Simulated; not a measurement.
# Ir2Bi2Cl2O4, PBE with spin-orbit coupling: a self-consistent calculation at fixed positions

Program: an electronic-structure code (development build), plane waves with its own PAW datasets. The cell is a known structure type with other elements put in, at an estimated volume. It was generated, and needn't be a real material.

## Input

Lengths are in Å, energies in eV and positions fractional. Keys for the starting density, mixing and convergence are left out.

```yaml
crystal:
  lattice:
    - [-5.280209, 0.0, 0.0]
    - [0.0, -5.231413, 0.0]
    - [2.640104, 0.0, 5.829624]
  atoms:
    - { symbol: Ir, position: [0.385, 0.75, 0.77] }
    - { symbol: Ir, position: [0.615, 0.25, 0.23] }
    - { symbol: Bi, position: [0.09, 0.75, 0.18] }
    - { symbol: Bi, position: [0.91, 0.25, 0.82] }
    - { symbol: Cl, position: [0.75, 0.75, 0.5] }
    - { symbol: Cl, position: [0.25, 0.25, 0.5] }
    - { symbol: O, position: [0.75, 0.0, 0.0] }
    - { symbol: O, position: [0.25, 0.5, 0.0] }
    - { symbol: O, position: [0.25, 0.0, 0.0] }
    - { symbol: O, position: [0.75, 0.5, 0.0] }
kpoints:
  mp_grid: { grid: [4, 4, 3], shift: [0.5, 0.0, 0.5] }
magnetization:
  noncollinear: true
  spin_orbit: true
scf:
  occupations: { method: fermi_dirac }
hamiltonian:
  pseudopotentials: { kind: paw_fr }
  xc: pbe
basis:
  ecutwfc: 420
```

## Result

- Free energy: -53229.5692 eV per cell, -5322.9569 eV per atom (its zero depends on the PAW datasets)
- Energy extrapolated to zero smearing: -53229.4172 eV per cell
- Valence electrons: 102
- k-points at the start of the run: 18
- Spin: spinor wavefunctions, with every site's spin moment under 0.01 μB

Electrons near each atom are the smooth valence density's integral over a sphere (radii in Å: Ir 1.40, Bi 1.40, Cl 1.28, O 0.95). The spheres may overlap, only waves up to 11 Å⁻¹ are summed, and the values aren't ionic charges.

| Atom | Electrons |
|---|---|
| Ir 1 | 15.43 |
| Ir 2 | 15.43 |
| Bi 3 | 13.04 |
| Bi 4 | 13.04 |
| Cl 5 | 6.14 |
| Cl 6 | 6.14 |
| O 7 | 5.67 |
| O 8 | 5.67 |
| O 9 | 5.67 |
| O 10 | 5.67 |

Long-wave Fourier components of the smooth valence density, as its integral over the cell times exp(-iG·r), in electrons:

| h k l | d, Å | Re | Im |
|---|---|---|---|
| 0 0 1 | 5.830 | 24.5 | 0.00 |
| 1 0 0 | 4.810 | -1.39 | 0.00 |
| 1 0 -1 | 4.810 | -1.39 | 0.00 |
| 0 1 1 | 3.893 | -6.13 | 0.00 |
| 0 1 -1 | 3.893 | 6.13 | 0.00 |
| 1 1 0 | 3.541 | 16.4 | 0.00 |
| 1 1 -1 | 3.541 | -16.4 | 0.00 |
| 1 -1 0 | 3.541 | -16.4 | 0.00 |
| 1 -1 -1 | 3.541 | 16.4 | 0.00 |
| 1 0 1 | 3.130 | 9.32 | 0.00 |
| 1 0 -2 | 3.130 | 9.32 | 0.00 |
| 0 0 2 | 2.915 | -4.30 | 0.00 |
| 1 1 1 | 2.686 | 34.2 | 0.00 |
| 1 1 -2 | 2.686 | -34.2 | 0.00 |

This state isn't known to be the ground state.
